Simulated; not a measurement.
# Cr2O2Br2, B3LYP: a self-consistent calculation at fixed positions

Program: an electronic-structure code (development build), plane waves with its own PAW datasets. The cell is strained, with displaced atoms. It was generated, and needn't be a real material.

## Input

Lengths are in Å, energies in eV and positions fractional. Keys for the starting density, mixing and convergence are left out.

```yaml
crystal:
  lattice:
    - [3.81419, -0.121196, -0.030144]
    - [-0.101399, 3.065215, 0.070761]
    - [-0.065235, 0.183032, 8.358109]
  atoms:
    - { symbol: Cr, position: [0.317433, 0.230468, 0.1225], spin: 3.0 }
    - { symbol: Cr, position: [0.700911, 0.790483, 0.91852], spin: 3.0 }
    - { symbol: O, position: [0.263899, 0.709943, 0.969788], spin: 0.0 }
    - { symbol: O, position: [0.752075, 0.304004, 0.042993], spin: 0.0 }
    - { symbol: Br, position: [0.26051, 0.726362, 0.328969], spin: 0.0 }
    - { symbol: Br, position: [0.749478, 0.267428, 0.682061], spin: 0.0 }
kpoints:
  mp_grid: { grid: [3, 4, 1], shift: [0, 0, 0] }
magnetization:
  spin_polarized: true
scf:
  occupations: { method: gaussian, width: 0.0406 }
  lower_state_search: full
hamiltonian:
  pseudopotentials: { kind: paw }
  xc: b3lyp
basis:
  ecutwfc: 420
```

## Result

The hybrid ran on the mesh above. Its free energy and density were then corrected to a 5×6×2 mesh, by adding the change that a BLYP run showed between the two meshes.

- Free energy: -13495.8692 eV per cell, -2249.3115 eV per atom (its zero depends on the PAW datasets)
- Valence electrons: 54
- k-points at the start of the run: 7
- Spin: collinear
- Total spin moment of the cell: about 0.0 μB

Electrons near each atom are the smooth valence density's integral over a sphere (radii in Å: Cr 1.40, O 0.95, Br 1.40). The spheres may overlap, only waves up to 11 Å⁻¹ are summed, and the values aren't ionic charges. The spin moments are the program's own, from other spheres that don't overlap.

| Atom | Electrons | Spin moment, μB |
|---|---|---|
| Cr 1 | 14.27 | -2.19 |
| Cr 2 | 14.68 | 2.11 |
| O 3 | 5.90 | 0.04 |
| O 4 | 5.95 | 0.00 |
| Br 5 | 6.32 | -0.01 |
| Br 6 | 6.21 | 0.00 |

Long-wave Fourier components of the smooth valence density, as its integral over the cell times exp(-iG·r), in electrons:

| h k l | d, Å | Re | Im |
|---|---|---|---|
| 0 0 1 | 8.351 | 26.5 | -2.87 |
| 0 0 2 | 4.176 | 9.89 | -2.05 |
| 1 0 0 | 3.808 | -8.26 | 0.46 |
| 1 0 -1 | 3.482 | 9.50 | 0.39 |
| 1 0 1 | 3.447 | -21.2 | 3.40 |
| 0 1 0 | 3.058 | 0.09 | -0.12 |
| 0 1 1 | 2.914 | -7.06 | 1.87 |
| 1 0 -2 | 2.833 | 5.89 | 2.57 |
| 0 1 -1 | 2.832 | 8.27 | 0.60 |
| 1 0 2 | 2.795 | -9.39 | 4.69 |
| 0 0 3 | 2.784 | 5.81 | 1.01 |
| 0 1 2 | 2.521 | -22.1 | 5.48 |
| 1 -1 0 | 2.463 | 2.75 | 0.35 |
| 0 1 -2 | 2.417 | 19.8 | 3.31 |

This state isn't known to be the ground state. A hybrid can settle in a wrong state on a partly filled d or f shell, so these values are doubtful.
